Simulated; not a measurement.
# NbF6Rb2, PBE: a self-consistent calculation at fixed positions

Program: an electronic-structure code (development build), plane waves with its own PAW datasets. The cell is strained, with displaced atoms. It was generated, and needn't be a real material.

## Input

Lengths are in Å, energies in eV and positions fractional. Keys for the starting density, mixing and convergence are left out.

```yaml
crystal:
  lattice:
    - [3.142958, 5.446895, 0.027929]
    - [-2.990931, 5.359123, 0.127732]
    - [-0.07892, 0.071066, 4.89078]
  atoms:
    - { symbol: Nb, position: [0.993357, 0.004033, 0.998012] }
    - { symbol: F, position: [0.149852, 0.692281, 0.213143] }
    - { symbol: F, position: [0.162116, 0.148885, 0.219232] }
    - { symbol: F, position: [0.68799, 0.153844, 0.203168] }
    - { symbol: F, position: [0.831663, 0.32136, 0.7866] }
    - { symbol: F, position: [0.311045, 0.847665, 0.797382] }
    - { symbol: F, position: [0.840377, 0.832563, 0.795825] }
    - { symbol: Rb, position: [0.326182, 0.346935, 0.675883] }
    - { symbol: Rb, position: [0.677628, 0.660196, 0.324591] }
kpoints:
  mp_grid: { grid: [4, 4, 4], shift: [0.0, 0.5, 0.0] }
magnetization:
  spin_polarized: false
scf:
  occupations: { method: fermi_dirac }
  lower_state_search: "off"
hamiltonian:
  pseudopotentials: { kind: paw }
  xc: pbe
basis:
  ecutwfc: 420
```

## Result

- Free energy: -15947.1501 eV per cell, -1771.9056 eV per atom (its zero depends on the PAW datasets)
- Energy extrapolated to zero smearing: -15947.0289 eV per cell
- Valence electrons: 73
- k-points at the start of the run: 32
- Spin: not polarised

Electrons near each atom are the smooth valence density's integral over a sphere (radii in Å: Nb 1.40, F 0.96, Rb 1.40). The spheres may overlap, only waves up to 11 Å⁻¹ are summed, and the values aren't ionic charges.

| Atom | Electrons |
|---|---|
| Nb 1 | 12.00 |
| F 2 | 6.75 |
| F 3 | 6.71 |
| F 4 | 6.74 |
| F 5 | 6.74 |
| F 6 | 6.72 |
| F 7 | 6.71 |
| Rb 8 | 7.44 |
| Rb 9 | 7.45 |

Long-wave Fourier components of the smooth valence density, as its integral over the cell times exp(-iG·r), in electrons:

| h k l | d, Å | Re | Im |
|---|---|---|---|
| 1 1 0 | 5.400 | 12.3 | 0.19 |
| 1 0 0 | 5.399 | 13.1 | 0.82 |
| 0 1 0 | 5.265 | 12.1 | 0.54 |
| 0 0 1 | 4.887 | 13.6 | -0.02 |
| 1 1 1 | 3.678 | 13.1 | 0.55 |
| 0 1 1 | 3.661 | 12.1 | -0.79 |
| 1 0 -1 | 3.649 | 12.5 | 1.35 |
| 1 0 1 | 3.598 | 10.6 | 0.26 |
| 1 1 -1 | 3.571 | 11.4 | 0.48 |
| 0 1 -1 | 3.508 | 13.5 | 1.47 |
| 2 1 0 | 3.144 | 4.77 | 0.33 |
| 1 2 0 | 3.065 | 4.61 | -1.52 |
| 1 -1 0 | 3.065 | 4.69 | -1.39 |
| 2 2 0 | 2.700 | -12.5 | -0.34 |

This state isn't known to be the ground state.
